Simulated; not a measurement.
# Cu2Ge2La2, PBE: a self-consistent calculation at fixed positions

Program: an electronic-structure code (development build), plane waves with its own PAW datasets. The cell is a known structure type with other elements put in, then strained and with its atoms displaced. It was generated, and needn't be a real material.

## Input

Lengths are in Å, energies in eV and positions fractional. Keys for the starting density, mixing and convergence are left out.

```yaml
crystal:
  lattice:
    - [4.310738, 0.000787, 0.029043]
    - [-2.154688, 3.724144, 0.006991]
    - [0.053221, 0.04552, 7.806914]
  atoms:
    - { symbol: Cu, position: [0.328627, 0.646444, 0.244435] }
    - { symbol: Cu, position: [0.652405, 0.337603, 0.754093] }
    - { symbol: Ge, position: [0.312954, 0.691696, 0.762484] }
    - { symbol: Ge, position: [0.65045, 0.332918, 0.263969] }
    - { symbol: La, position: [0.977768, 0.995852, 0.005416] }
    - { symbol: La, position: [0.009634, 0.01476, 0.496703] }
kpoints:
  mp_grid: { grid: [5, 5, 3], shift: [0.5, 0.5, 0.5] }
magnetization:
  spin_polarized: false
scf:
  occupations: { method: fermi_dirac }
  lower_state_search: "off"
hamiltonian:
  pseudopotentials: { kind: paw }
  xc: pbe
basis:
  ecutwfc: 420
```

## Result

- Free energy: -34344.2700 eV per cell, -5724.0450 eV per atom (its zero depends on the PAW datasets)
- Energy extrapolated to zero smearing: -34344.2427 eV per cell
- Valence electrons: 88
- k-points at the start of the run: 38
- Spin: not polarised

Electrons near each atom are the smooth valence density's integral over a sphere (radii in Å: Cu 1.40, Ge 1.40, La 1.40). The spheres may overlap, only waves up to 11 Å⁻¹ are summed, and the values aren't ionic charges.

| Atom | Electrons |
|---|---|
| Cu 1 | 18.67 |
| Cu 2 | 18.64 |
| Ge 3 | 13.15 |
| Ge 4 | 13.18 |
| La 5 | 8.32 |
| La 6 | 8.29 |

Long-wave Fourier components of the smooth valence density, as the integral over the cell of the density times exp(-iG·r), in electrons:

| h k l | d, Å | Re | Im |
|---|---|---|---|
| 0 0 1 | 7.806 | 0.98 | -0.48 |
| 0 0 2 | 3.903 | -42.3 | 3.25 |
| 1 0 0 | 3.731 | -16.3 | -1.79 |
| 1 -1 0 | 3.730 | -14.3 | -1.75 |
| 0 1 0 | 3.724 | -16.3 | -0.55 |
| 1 0 1 | 3.390 | -8.29 | -0.45 |
| 0 1 1 | 3.377 | 6.19 | 4.69 |
| 1 -1 1 | 3.374 | 10.8 | -1.30 |
| 1 -1 -1 | 3.358 | -12.0 | 5.16 |
| 0 1 -1 | 3.346 | -6.89 | -0.21 |
| 1 0 -1 | 3.344 | 7.73 | -0.97 |
| 1 0 2 | 2.721 | 28.5 | 0.60 |
| 0 1 2 | 2.710 | 31.3 | -1.21 |
| 1 -1 2 | 2.705 | 29.9 | 0.91 |

This state isn't known to be the ground state.
